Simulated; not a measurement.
# O10La3Re2, r2SCAN: a self-consistent calculation at fixed positions

Program: an electronic-structure code (development build), plane waves with its own PAW datasets. The cell is strained, with displaced atoms. It was generated, and needn't be a real material.

## Input

Lengths are in Å, energies in eV and positions fractional. Keys for the starting density, mixing and convergence are left out.

```yaml
crystal:
  lattice:
    - [4.051155, 4.047787, 0.008011]
    - [4.034063, -4.030619, -0.013288]
    - [3.131912, -0.010756, -6.585741]
  atoms:
    - { symbol: O, position: [0.682063, 0.677522, 0.523134] }
    - { symbol: O, position: [0.314906, 0.316941, 0.480254] }
    - { symbol: O, position: [0.902141, 0.902792, 0.730289] }
    - { symbol: O, position: [0.094758, 0.103509, 0.273995] }
    - { symbol: La, position: [0.250697, 0.737812, 0.497619] }
    - { symbol: La, position: [0.740281, 0.254715, 0.496342] }
    - { symbol: O, position: [0.392661, 0.869315, 0.791409] }
    - { symbol: O, position: [0.125087, 0.590625, 0.212255] }
    - { symbol: O, position: [0.594307, 0.134629, 0.212615] }
    - { symbol: O, position: [0.870913, 0.398245, 0.793747] }
    - { symbol: La, position: [0.997332, 0.004945, 0.996283] }
    - { symbol: Re, position: [0.634901, 0.640589, 0.820499] }
    - { symbol: Re, position: [0.360982, 0.37132, 0.176718] }
    - { symbol: O, position: [0.638955, 0.636271, 0.104] }
    - { symbol: O, position: [0.355886, 0.351972, 0.899804] }
kpoints:
  mp_grid: { grid: [4, 4, 3], shift: [0.5, 0.5, 0.5] }
magnetization:
  spin_polarized: false
scf:
  occupations: { method: cold, width: 0.1152 }
  lower_state_search: "off"
hamiltonian:
  pseudopotentials: { kind: paw }
  xc: r2scan
basis:
  ecutwfc: 500
```

## Result

- Free energy: -46257.2594 eV per cell, -3083.8173 eV per atom (its zero depends on the PAW datasets)
- Energy extrapolated to zero smearing: -46257.2534 eV per cell
- Valence electrons: 123
- k-points at the start of the run: 24
- Spin: not polarised

Electrons near each atom are the smooth valence density's integral over a sphere (radii in Å: O 0.95, La 1.40, Re 1.40). The spheres may overlap, only waves up to 11 Å⁻¹ are summed, and the values aren't ionic charges.

| Atom | Electrons |
|---|---|
| O 1 | 5.69 |
| O 2 | 5.69 |
| O 3 | 5.77 |
| O 4 | 5.77 |
| La 5 | 8.04 |
| La 6 | 8.06 |
| O 7 | 5.70 |
| O 8 | 5.75 |
| O 9 | 5.71 |
| O 10 | 5.70 |
| La 11 | 8.06 |
| Re 12 | 14.21 |
| Re 13 | 14.39 |
| O 14 | 5.70 |
| O 15 | 5.67 |

Long-wave Fourier components of the smooth valence density, as the integral over the cell of the density times exp(-iG·r), in electrons:

| h k l | d, Å | Re | Im |
|---|---|---|---|
| 0 0 1 | 6.584 | 4.59 | -0.06 |
| 1 0 0 | 5.432 | -12.1 | -0.41 |
| 0 1 0 | 5.399 | -13.4 | -0.65 |
| 1 0 1 | 5.047 | -21.0 | 0.01 |
| 0 1 1 | 5.046 | -21.4 | 1.05 |
| 1 -1 0 | 4.039 | 25.5 | 0.96 |
| 1 1 1 | 4.005 | 20.2 | -0.58 |
| 1 0 -1 | 3.660 | 14.2 | -0.21 |
| 1 1 0 | 3.650 | 5.27 | 0.09 |
| 0 1 -1 | 3.640 | 14.8 | -1.32 |
| 1 -1 -1 | 3.451 | 14.0 | 0.14 |
| 1 -1 1 | 3.435 | 14.8 | 0.81 |
| 0 1 2 | 3.326 | -0.64 | 0.77 |
| 1 0 2 | 3.319 | -1.08 | 0.60 |

This state isn't known to be the ground state.
